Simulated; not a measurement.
# Ga2Th, r2SCAN: a self-consistent calculation at fixed positions

Program: an electronic-structure code (development build), plane waves with its own PAW datasets. The cell is a known structure type with other elements put in, at an estimated volume. It was generated, and needn't be a real material.

## Input

Lengths are in Å, energies in eV and positions fractional. Keys for the starting density, mixing and convergence are left out.

```yaml
crystal:
  lattice:
    - [4.601031, 0.0, 0.0]
    - [-2.300516, 3.98461, 0.0]
    - [0.0, 0.0, 4.364059]
  atoms:
    - { symbol: Ga, position: [0.3333, 0.6667, 0.5] }
    - { symbol: Ga, position: [0.6666, 0.3333, 0.5] }
    - { symbol: Th, position: [0.0, 0.0, 0.0] }
kpoints:
  mp_grid: { grid: [5, 5, 4], shift: [0.0, 0.0, 0.0] }
magnetization:
  spin_polarized: false
scf:
  occupations: { method: fermi_dirac }
  lower_state_search: "off"
hamiltonian:
  pseudopotentials: { kind: paw }
  xc: r2scan
basis:
  ecutwfc: 500
```

## Result

- Free energy: -20826.6206 eV per cell, -6942.2069 eV per atom (its zero depends on the PAW datasets)
- Energy extrapolated to zero smearing: -20826.5993 eV per cell
- Valence electrons: 38
- k-points at the start of the run: 27
- Spin: not polarised

Electrons near each atom are the smooth valence density's integral over a sphere (radii in Å: Ga 1.40, Th 1.40). The spheres may overlap, only waves up to 11 Å⁻¹ are summed, and the values aren't ionic charges.

| Atom | Electrons |
|---|---|
| Ga 1 | 11.96 |
| Ga 2 | 11.96 |
| Th 3 | 8.28 |

Long-wave Fourier components of the smooth valence density, as its integral over the cell times exp(-iG·r), in electrons:

| h k l | d, Å | Re | Im |
|---|---|---|---|
| 0 0 1 | 4.364 | -14.8 | 0.00 |
| 0 1 0 | 3.985 | -4.54 | 0.00 |
| 1 0 0 | 3.985 | -4.55 | 0.00 |
| 1 -1 0 | 3.985 | -4.55 | 0.00 |
| 0 1 1 | 2.943 | 12.5 | 0.00 |
| 0 1 -1 | 2.943 | 12.5 | 0.00 |
| 1 0 1 | 2.943 | 12.5 | 0.00 |
| 1 0 -1 | 2.943 | 12.5 | 0.00 |
| 1 -1 1 | 2.943 | 12.5 | 0.00 |
| 1 -1 -1 | 2.943 | 12.5 | 0.00 |
| 1 1 0 | 2.300 | 17.3 | 0.00 |
| 1 -2 0 | 2.300 | 17.3 | 0.00 |
| 2 -1 0 | 2.300 | 17.3 | 0.01 |
| 0 0 2 | 2.182 | 16.3 | 0.00 |

This state isn't known to be the ground state.
